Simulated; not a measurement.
# Se2HoRb, PBE: a self-consistent calculation at fixed positions

Program: an electronic-structure code (development build), plane waves with its own PAW datasets. The cell is disordered. It was generated, and needn't be a real material.

## Input

Lengths are in Å, energies in eV and positions fractional. Keys for the starting density, mixing and convergence are left out.

```yaml
crystal:
  lattice:
    - [5.508433, 0.767352, -0.067325]
    - [-0.509738, 4.277778, 0.292414]
    - [-0.599046, -0.28225, 5.691499]
  atoms:
    - { symbol: Se, position: [0.910469, 0.911578, 0.780144] }
    - { symbol: Se, position: [0.499108, 0.191089, 0.58334] }
    - { symbol: Ho, position: [0.430773, 0.799467, 0.042625] }
    - { symbol: Rb, position: [0.959503, 0.286824, 0.28011] }
kpoints:
  mp_grid: { grid: [3, 4, 3], shift: [0.0, 0.5, 0.0] }
magnetization:
  spin_polarized: false
scf:
  occupations: { method: fermi_dirac }
  lower_state_search: "off"
hamiltonian:
  pseudopotentials: { kind: paw }
  xc: pbe
basis:
  ecutwfc: 420
```

## Result

- Free energy: -25524.9619 eV per cell, -6381.2405 eV per atom (its zero depends on the PAW datasets)
- Energy extrapolated to zero smearing: -25524.5633 eV per cell
- Valence electrons: 62
- k-points at the start of the run: 18
- Spin: not polarised

Electrons near each atom are the smooth valence density's integral over a sphere (radii in Å: Se 1.40, Ho 1.40, Rb 1.40). The spheres may overlap, only waves up to 11 Å⁻¹ are summed, and the values aren't ionic charges.

| Atom | Electrons |
|---|---|
| Se 1 | 14.92 |
| Se 2 | 14.87 |
| Ho 3 | 18.84 |
| Rb 4 | 7.50 |

Long-wave Fourier components of the smooth valence density, as its integral over the cell times exp(-iG·r), in electrons:

| h k l | d, Å | Re | Im |
|---|---|---|---|
| 0 0 1 | 5.684 | 6.34 | 9.75 |
| 1 0 0 | 5.519 | -11.7 | 1.66 |
| 0 1 0 | 4.315 | 19.6 | 4.55 |
| 1 0 -1 | 4.228 | 5.32 | -8.24 |
| 1 0 1 | 3.736 | -8.48 | -2.28 |
| 0 1 1 | 3.493 | 1.20 | 37.3 |
| 1 1 0 | 3.438 | 2.73 | 1.93 |
| 0 1 -1 | 3.383 | 4.38 | 13.2 |
| 1 -1 0 | 3.362 | -4.58 | 4.01 |
| 1 -1 -1 | 3.031 | -14.6 | 4.69 |
| 1 1 -1 | 3.009 | 28.2 | -21.3 |
| 1 1 1 | 2.878 | -15.8 | -16.6 |
| 0 0 2 | 2.842 | 3.37 | -10.4 |
| 1 -1 1 | 2.774 | 7.60 | 29.4 |

This state isn't known to be the ground state.
